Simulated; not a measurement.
# O8Cu4Ag4, PBE +U: a self-consistent calculation at fixed positions

Program: an electronic-structure code (development build), plane waves with its own PAW datasets. The cell matches entry 1509290 of the Crystallography Open Database, at 0.968 times its volume per atom.

## Input

Lengths are in Å, energies in eV and positions fractional. Keys for the starting density, mixing and convergence are left out.

```yaml
crystal:
  lattice:
    - [5.80332876, 0.0, 0.0]
    - [0.0, 5.55272215, 0.0]
    - [-1.86850822, 0.0, 5.7146716]
  atoms:
    - { symbol: O, position: [0.2969, 0.252, 0.3561] }
    - { symbol: O, position: [0.2969, 0.752, 0.3561] }
    - { symbol: O, position: [0.7031, 0.002, 0.1439] }
    - { symbol: O, position: [0.7031, 0.502, 0.1439] }
    - { symbol: O, position: [0.7031, 0.248, 0.6439] }
    - { symbol: O, position: [0.7031, 0.748, 0.6439] }
    - { symbol: O, position: [0.2969, 0.498, 0.8561] }
    - { symbol: O, position: [0.2969, 0.998, 0.8561] }
    - { symbol: Cu, position: [0.5, 0.0, 0.5], spin: 1.0 }
    - { symbol: Cu, position: [0.5, 0.5, 0.5], spin: 1.0 }
    - { symbol: Cu, position: [0.5, 0.25, 0.0], spin: 1.0 }
    - { symbol: Cu, position: [0.5, 0.75, 0.0], spin: -1.0 }
    - { symbol: Ag, position: [0.0, 0.0, 0.0] }
    - { symbol: Ag, position: [0.0, 0.5, 0.0] }
    - { symbol: Ag, position: [0.0, 0.25, 0.5] }
    - { symbol: Ag, position: [0.0, 0.75, 0.5] }
kpoints:
  mp_grid: { grid: [3, 3, 3], shift: [0.5, 0.0, 0.5] }
magnetization:
  spin_polarized: true
scf:
  occupations: { method: gaussian, width: 0.0749 }
hamiltonian:
  pseudopotentials: { kind: paw }
  xc: pbe
  hubbard:
    projectors: all-electron-ortho-atomic
    sites: [{ species: Cu, l: d, u_eff: 6.86 }]
basis:
  ecutwfc: 420
```

## Result

- Free energy: -61380.6884 eV per cell, -3836.2930 eV per atom (its zero depends on the PAW datasets)
- Energy extrapolated to zero smearing: -61380.6838 eV per cell
- Valence electrons: 200
- k-points at the start of the run: 14
- Spin: collinear
- Total spin moment of the cell: about 0.1 μB

Electrons near each atom are the smooth valence density's integral over a sphere (radii in Å: O 0.95, Cu 1.40, Ag 1.40). The spheres may overlap, only waves up to 11 Å⁻¹ are summed, and the values aren't ionic charges. The spin moments are the program's own, from other spheres that don't overlap.

| Atom | Electrons | Spin moment, μB |
|---|---|---|
| O 1 | 5.61 | -0.01 |
| O 2 | 5.61 | -0.01 |
| O 3 | 5.61 | -0.01 |
| O 4 | 5.61 | -0.01 |
| O 5 | 5.61 | -0.01 |
| O 6 | 5.61 | -0.01 |
| O 7 | 5.61 | -0.01 |
| O 8 | 5.61 | -0.01 |
| Cu 9 | 19.73 | 0.06 |
| Cu 10 | 19.73 | 0.06 |
| Cu 11 | 19.73 | 0.06 |
| Cu 12 | 19.73 | 0.06 |
| Ag 13 | 18.07 | -0.02 |
| Ag 14 | 18.07 | -0.02 |
| Ag 15 | 18.07 | -0.02 |
| Ag 16 | 18.07 | -0.02 |

Long-wave Fourier components of the smooth valence density, as its integral over the cell times exp(-iG·r), in electrons:

| h k l | d, Å | Re | Im |
|---|---|---|---|
| 1 0 0 | 5.516 | -15.6 | 0.00 |
| 1 0 -2 | 2.937 | -37.2 | 0.00 |
| 0 0 2 | 2.857 | 97.0 | 0.00 |
| 2 0 0 | 2.758 | 75.2 | 0.00 |
| 0 2 1 | 2.497 | 9.34 | 0.00 |
| 0 2 -1 | 2.497 | 9.34 | 0.00 |
| 1 2 0 | 2.480 | 0.73 | 0.00 |
| 1 -2 0 | 2.480 | -0.73 | 0.00 |
| 1 2 -1 | 2.401 | 65.7 | 0.00 |
| 1 -2 -1 | 2.401 | 65.7 | 0.00 |
| 2 0 -2 | 2.390 | 115 | 0.00 |
| 1 0 2 | 2.266 | 17.1 | 0.00 |
| 1 2 1 | 2.167 | 101 | 0.00 |
| 1 -2 1 | 2.167 | 101 | 0.00 |

This state isn't known to be the ground state.
